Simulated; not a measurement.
# S2O8W2, a composed functional: a self-consistent calculation at fixed positions

Program: an electronic-structure code (development build), plane waves with its own PAW datasets. The cell is a known structure type with other elements put in, at an estimated volume. It was generated, and needn't be a real material.

## Input

Lengths are in Å, energies in eV and positions fractional. Keys for the starting density, mixing and convergence are left out.

```yaml
crystal:
  lattice:
    - [8.85739113, 0.0, 0.0]
    - [0.0, 6.84481197, 0.0]
    - [-0.54092417, 0.0, 4.82242588]
  atoms:
    - { symbol: S, position: [0.32, 0.25, 0.98] }
    - { symbol: S, position: [0.68, 0.75, 0.02] }
    - { symbol: O, position: [0.38, 0.25, 0.71] }
    - { symbol: O, position: [0.62, 0.75, 0.29] }
    - { symbol: W, position: [0.0, 0.0, 0.0] }
    - { symbol: W, position: [0.0, 0.5, 0.0] }
    - { symbol: O, position: [0.15, 0.25, 0.92] }
    - { symbol: O, position: [0.85, 0.75, 0.08] }
    - { symbol: O, position: [0.38, 0.07, 0.12] }
    - { symbol: O, position: [0.62, 0.57, 0.88] }
    - { symbol: O, position: [0.62, 0.93, 0.88] }
    - { symbol: O, position: [0.38, 0.43, 0.12] }
kpoints:
  mp_grid: { grid: [2, 3, 4], shift: [0.0, 0.5, 0.5] }
magnetization:
  spin_polarized: false
scf:
  occupations: { method: fermi_dirac }
  lower_state_search: "off"
hamiltonian:
  pseudopotentials: { kind: paw }
  xc: { exchange: slater, correlation: lyp }
basis:
  ecutwfc: 420
```

## Result

- Free energy: -26129.0914 eV per cell, -2177.4243 eV per atom (its zero depends on the PAW datasets)
- Energy extrapolated to zero smearing: -26128.7296 eV per cell
- Valence electrons: 88
- k-points at the start of the run: 8
- Spin: not polarised

Electrons near each atom are the smooth valence density's integral over a sphere (radii in Å: S 1.32, O 0.95, W 1.40). The spheres may overlap, only waves up to 11 Å⁻¹ are summed, and the values aren't ionic charges.

| Atom | Electrons |
|---|---|
| S 1 | 10.11 |
| S 2 | 10.11 |
| O 3 | 5.78 |
| O 4 | 5.78 |
| W 5 | 11.78 |
| W 6 | 11.78 |
| O 7 | 5.88 |
| O 8 | 5.88 |
| O 9 | 5.75 |
| O 10 | 5.75 |
| O 11 | 5.75 |
| O 12 | 5.75 |

Long-wave Fourier components of the smooth valence density, as its integral over the cell times exp(-iG·r), in electrons:

| h k l | d, Å | Re | Im |
|---|---|---|---|
| 1 0 0 | 8.802 | 1.76 | 0.00 |
| 1 1 0 | 5.403 | -30.3 | 0.00 |
| 1 -1 0 | 5.403 | 30.3 | 0.00 |
| 0 0 1 | 4.822 | 50.5 | 0.00 |
| 1 0 -1 | 4.443 | 10.9 | 0.00 |
| 2 0 0 | 4.401 | 14.0 | 0.00 |
| 1 0 1 | 4.044 | 14.0 | 0.00 |
| 0 1 1 | 3.942 | 9.51 | 0.00 |
| 0 1 -1 | 3.942 | -9.51 | 0.00 |
| 1 1 -1 | 3.727 | -14.4 | 0.00 |
| 1 -1 -1 | 3.727 | 14.4 | 0.00 |
| 2 1 0 | 3.702 | 13.7 | 0.00 |
| 2 -1 0 | 3.702 | -13.7 | 0.00 |
| 1 1 1 | 3.482 | -14.4 | 0.00 |

This state isn't known to be the ground state.
